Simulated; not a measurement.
# VCd2Cu2O8, r2SCAN: a self-consistent calculation at fixed positions

Program: an electronic-structure code (development build), plane waves with its own PAW datasets. The cell is a crystal's, with a point defect. It was generated, and needn't be a real material.

## Input

Lengths are in Å, energies in eV and positions fractional. Keys for the starting density, mixing and convergence are left out.

```yaml
crystal:
  lattice:
    - [2.96285, 4.536197, 7.5e-05]
    - [2.964002, -4.536949, 0.001173]
    - [-0.001398, 0.000804, -6.640422]
  atoms:
    - { symbol: V, position: [0.35992, 0.642807, 0.244707] }
    - { symbol: Cd, position: [0.00163, 0.006968, 0.494454] }
    - { symbol: Cd, position: [0.008077, 0.011157, 0.994679] }
    - { symbol: Cu, position: [0.698136, 0.311819, 0.255365] }
    - { symbol: Cu, position: [0.313666, 0.681467, 0.749278] }
    - { symbol: O, position: [0.711302, 0.76292, 0.251183] }
    - { symbol: O, position: [0.279588, 0.226556, 0.74667] }
    - { symbol: O, position: [0.76278, 0.713133, 0.7504] }
    - { symbol: O, position: [0.242769, 0.287822, 0.248342] }
    - { symbol: O, position: [0.250859, 0.750645, 0.453507] }
    - { symbol: O, position: [0.746908, 0.246901, 0.958752] }
    - { symbol: O, position: [0.747892, 0.24767, 0.548325] }
    - { symbol: O, position: [0.254562, 0.744019, 0.039482] }
kpoints:
  mp_grid: { grid: [4, 4, 3], shift: [0.0, 0.0, 0.5] }
magnetization:
  spin_polarized: false
scf:
  occupations: { method: fermi_dirac }
  lower_state_search: "off"
hamiltonian:
  pseudopotentials: { kind: paw }
  xc: r2scan
basis:
  ecutwfc: 500
```

## Result

- Free energy: -37252.2506 eV per cell, -2865.5577 eV per atom (its zero depends on the PAW datasets)
- Energy extrapolated to zero smearing: -37251.9795 eV per cell
- Valence electrons: 139
- k-points at the start of the run: 26
- Spin: not polarised

Electrons near each atom are the smooth valence density's integral over a sphere (radii in Å: V 1.40, Cd 1.40, Cu 1.40, O 0.95). The spheres may overlap, only waves up to 11 Å⁻¹ are summed, and the values aren't ionic charges.

| Atom | Electrons |
|---|---|
| V 1 | 14.74 |
| Cd 2 | 18.70 |
| Cd 3 | 18.69 |
| Cu 4 | 18.23 |
| Cu 5 | 18.10 |
| O 6 | 5.70 |
| O 7 | 5.38 |
| O 8 | 5.34 |
| O 9 | 5.71 |
| O 10 | 5.73 |
| O 11 | 5.35 |
| O 12 | 5.35 |
| O 13 | 5.77 |

Long-wave Fourier components of the smooth valence density, as its integral over the cell times exp(-iG·r), in electrons:

| h k l | d, Å | Re | Im |
|---|---|---|---|
| 0 0 1 | 6.640 | -0.25 | -11.2 |
| 0 1 0 | 4.963 | 12.4 | 5.97 |
| 1 0 0 | 4.961 | 13.0 | -8.68 |
| 1 -1 0 | 4.537 | 6.00 | 12.4 |
| 0 1 -1 | 3.976 | 15.7 | -5.50 |
| 1 0 -1 | 3.975 | -16.8 | -6.69 |
| 0 1 1 | 3.974 | -16.2 | 6.06 |
| 1 0 1 | 3.974 | 16.5 | 4.14 |
| 1 -1 1 | 3.746 | -6.23 | 3.68 |
| 1 -1 -1 | 3.745 | 6.65 | -2.23 |
| 0 0 2 | 3.320 | -13.0 | 2.06 |
| 1 1 0 | 2.963 | 63.3 | -3.00 |
| 0 1 -2 | 2.760 | 41.6 | -8.82 |
| 1 0 -2 | 2.760 | 42.1 | 2.77 |

This state isn't known to be the ground state.
